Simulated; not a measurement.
# P2, B3LYP: a self-consistent calculation at fixed positions

Program: an electronic-structure code (development build), plane waves with its own PAW datasets. The system is an isolated atom, molecule or cluster in a periodic box.

## Input

Lengths are in Å, energies in eV and positions fractional. Keys for the starting density, mixing and convergence are left out.

```yaml
crystal:
  lattice:
    - [8.12222, 0.0, 0.0]
    - [0.0, 9.540035, 0.0]
    - [0.0, 0.0, 7.594495]
  atoms:
    - { symbol: P, position: [0.454819253, 0.607375643, 0.525082569], spin: 0.5 }
    - { symbol: P, position: [0.545180747, 0.392624357, 0.474917431], spin: 0.5 }
kpoints:
  mp_grid: { grid: [1, 1, 1], shift: [0, 0, 0] }
magnetization:
  spin_polarized: true
scf:
  occupations: { method: fermi_dirac }
hamiltonian:
  pseudopotentials: { kind: paw }
  xc: b3lyp
basis:
  ecutwfc: 420
total_charge: -1
```

## Result

- Free energy: -1520.5141 eV per cell, -760.2570 eV per atom (its zero depends on the PAW datasets)
- Energy extrapolated to zero smearing: -1520.5135 eV per cell
- Valence electrons: 11
- k-points at the start of the run: 1
- Spin: collinear
- Total spin moment of the cell: about 1.0 μB

Electrons near each atom are the smooth valence density's integral over a sphere (radii in Å: P 1.39). The spheres may overlap, only waves up to 11 Å⁻¹ are summed, and the values aren't ionic charges. The spin moments are the program's own, from other spheres that don't overlap.

| Atom | Electrons | Spin moment, μB |
|---|---|---|
| P 1 | 4.18 | 0.19 |
| P 2 | 4.18 | 0.19 |

Long-wave Fourier components of the smooth valence density, as its integral over the cell times exp(-iG·r), in electrons:

| h k l | d, Å | Re | Im |
|---|---|---|---|
| 0 1 0 | 9.540 | -7.52 | 0.00 |
| 1 0 0 | 8.122 | -8.78 | 0.00 |
| 0 0 1 | 7.595 | -8.98 | 0.00 |
| 1 1 0 | 6.184 | 7.40 | 0.00 |
| 1 -1 0 | 6.184 | 4.65 | 0.00 |
| 0 1 1 | 5.942 | 5.37 | 0.00 |
| 0 1 -1 | 5.942 | 6.97 | 0.00 |
| 1 0 1 | 5.547 | 7.61 | 0.00 |
| 1 0 -1 | 5.547 | 6.85 | 0.00 |
| 1 1 1 | 4.795 | -5.76 | 0.00 |
| 1 1 -1 | 4.795 | -6.49 | 0.00 |
| 1 -1 1 | 4.795 | -4.74 | 0.00 |
| 1 -1 -1 | 4.795 | -2.95 | 0.00 |
| 0 2 0 | 4.770 | 1.45 | 0.00 |

This state isn't known to be the ground state.
